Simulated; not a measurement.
# Ge4Be3Pt5Mn, PBE: a self-consistent calculation at fixed positions

Program: an electronic-structure code (development build), plane waves with its own PAW datasets. The cell is a stack of two films. It was generated, and needn't be a real material.

## Input

Lengths are in Å, energies in eV and positions fractional. Keys for the starting density, mixing and convergence are left out.

```yaml
crystal:
  lattice:
    - [6.927313, 0.074866, -0.065203]
    - [-0.468397, -3.614408, 0.056752]
    - [-0.073882, -0.116253, 8.216638]
  atoms:
    - { symbol: Ge, position: [0.961227, 0.6403, 0.336766] }
    - { symbol: Ge, position: [0.927117, 0.138451, 0.07354] }
    - { symbol: Be, position: [0.233012, 0.365397, 0.310368] }
    - { symbol: Be, position: [0.644828, 0.542009, 0.114522] }
    - { symbol: Ge, position: [0.5357, 0.957413, 0.312027] }
    - { symbol: Ge, position: [0.320002, 0.765819, 0.097394] }
    - { symbol: Pt, position: [0.606962, 0.516518, 0.899532] }
    - { symbol: Pt, position: [0.579772, 0.960425, 0.615112] }
    - { symbol: Pt, position: [0.982286, 0.520037, 0.857946] }
    - { symbol: Pt, position: [0.990226, 0.012372, 0.597166] }
    - { symbol: Pt, position: [0.280939, 0.939449, 0.836692] }
    - { symbol: Be, position: [0.746867, 0.023284, 0.851263] }
    - { symbol: Mn, position: [0.313221, 0.589898, 0.611665] }
kpoints:
  mp_grid: { grid: [3, 5, 3], shift: [0.5, 0.0, 0.5] }
magnetization:
  spin_polarized: false
scf:
  occupations: { method: gaussian, width: 0.029 }
  lower_state_search: "off"
hamiltonian:
  pseudopotentials: { kind: paw }
  xc: pbe
basis:
  ecutwfc: 420
```

## Result

- Free energy: -83965.6318 eV per cell, -6458.8948 eV per atom (its zero depends on the PAW datasets)
- Energy extrapolated to zero smearing: -83965.6292 eV per cell
- Valence electrons: 167
- k-points at the start of the run: 23
- Spin: not polarised

Electrons near each atom are the smooth valence density's integral over a sphere (radii in Å: Ge 1.40, Be 1.31, Pt 1.40, Mn 1.40). The spheres may overlap, only waves up to 11 Å⁻¹ are summed, and the values aren't ionic charges.

| Atom | Electrons |
|---|---|
| Ge 1 | 12.79 |
| Ge 2 | 13.20 |
| Be 3 | 1.74 |
| Be 4 | 3.27 |
| Ge 5 | 12.96 |
| Ge 6 | 13.34 |
| Pt 7 | 17.49 |
| Pt 8 | 17.20 |
| Pt 9 | 17.38 |
| Pt 10 | 16.88 |
| Pt 11 | 17.37 |
| Be 12 | 3.25 |
| Mn 13 | 14.92 |

Long-wave Fourier components of the smooth valence density, as its integral over the cell times exp(-iG·r), in electrons:

| h k l | d, Å | Re | Im |
|---|---|---|---|
| 0 0 1 | 8.213 | 7.95 | 28.9 |
| 1 0 0 | 6.860 | 2.05 | -6.65 |
| 1 0 -1 | 5.303 | -4.73 | 1.15 |
| 1 0 1 | 5.228 | 10.7 | -2.37 |
| 0 0 2 | 4.106 | -0.02 | -0.90 |
| 0 1 0 | 3.608 | 12.5 | 28.8 |
| 1 0 -2 | 3.546 | 14.7 | 0.85 |
| 1 0 2 | 3.501 | -6.15 | 7.30 |
| 2 0 0 | 3.430 | 30.4 | 10.3 |
| 1 -1 0 | 3.393 | -26.6 | 11.4 |
| 0 1 1 | 3.338 | -15.6 | -9.13 |
| 0 1 -1 | 3.269 | -16.2 | -1.33 |
| 2 0 -1 | 3.181 | -21.5 | 15.1 |
| 1 -1 -1 | 3.174 | -7.43 | -19.4 |

This state isn't known to be the ground state.
